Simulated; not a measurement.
# Ge2La2, a composed functional: a self-consistent calculation at fixed positions

Program: an electronic-structure code (development build), plane waves with its own PAW datasets. The cell is a known structure type with other elements put in, at an estimated volume, with no exact symmetry. It was generated, and needn't be a real material.

## Input

Lengths are in Å, energies in eV and positions fractional. Keys for the starting density, mixing and convergence are left out.

```yaml
crystal:
  lattice:
    - [-4.23417859, -0.01381959, 0.00859626]
    - [-0.01622208, -4.88069643, 0.00235925]
    - [-0.00375609, 2.43757364, 5.77662156]
  atoms:
    - { symbol: Ge, position: [0.739558, 0.068322, 0.195045] }
    - { symbol: Ge, position: [0.230723, 0.921573, 0.886657] }
    - { symbol: La, position: [0.785599, 0.365636, 0.716353] }
    - { symbol: La, position: [0.240216, 0.655872, 0.32109] }
kpoints:
  mp_grid: { grid: [4, 4, 3], shift: [0.0, 0.5, 0.0] }
magnetization:
  spin_polarized: false
scf:
  occupations: { method: fermi_dirac, width: 0.1457 }
  lower_state_search: "off"
hamiltonian:
  pseudopotentials: { kind: paw }
  xc:
    exchange: { pbe: { weight: 1.0, kappa: 1.245, mu: 0.2381 } }
    correlation: pbe
basis:
  ecutwfc: 420
```

## Result

- Free energy: -21173.0220 eV per cell, -5293.2555 eV per atom (its zero depends on the PAW datasets)
- Energy extrapolated to zero smearing: -21172.9028 eV per cell
- Valence electrons: 50
- k-points at the start of the run: 24
- Spin: not polarised

Electrons near each atom are the smooth valence density's integral over a sphere (radii in Å: Ge 1.40, La 1.40). The spheres may overlap, only waves up to 11 Å⁻¹ are summed, and the values aren't ionic charges.

| Atom | Electrons |
|---|---|
| Ge 1 | 12.86 |
| Ge 2 | 12.82 |
| La 3 | 8.18 |
| La 4 | 8.18 |

Long-wave Fourier components of the smooth valence density, as its integral over the cell times exp(-iG·r), in electrons:

| h k l | d, Å | Re | Im |
|---|---|---|---|
| 0 0 1 | 5.778 | 8.48 | -2.99 |
| 0 1 0 | 4.498 | 12.7 | 1.22 |
| 0 1 -1 | 4.495 | 12.2 | 5.45 |
| 1 0 0 | 4.234 | 2.42 | -0.09 |
| 1 0 1 | 3.422 | 7.95 | -0.98 |
| 1 0 -1 | 3.409 | -7.23 | -5.50 |
| 1 1 0 | 3.095 | 14.9 | 0.33 |
| 1 1 -1 | 3.089 | -15.9 | -3.16 |
| 1 -1 1 | 3.075 | 15.9 | -2.76 |
| 1 -1 0 | 3.071 | -15.4 | -0.40 |
| 0 1 1 | 3.025 | 10.0 | -1.98 |
| 0 1 -2 | 3.022 | 9.11 | 2.19 |
| 0 0 2 | 2.889 | -11.8 | 4.80 |
| 1 1 1 | 2.470 | 19.1 | -2.87 |

This state isn't known to be the ground state.
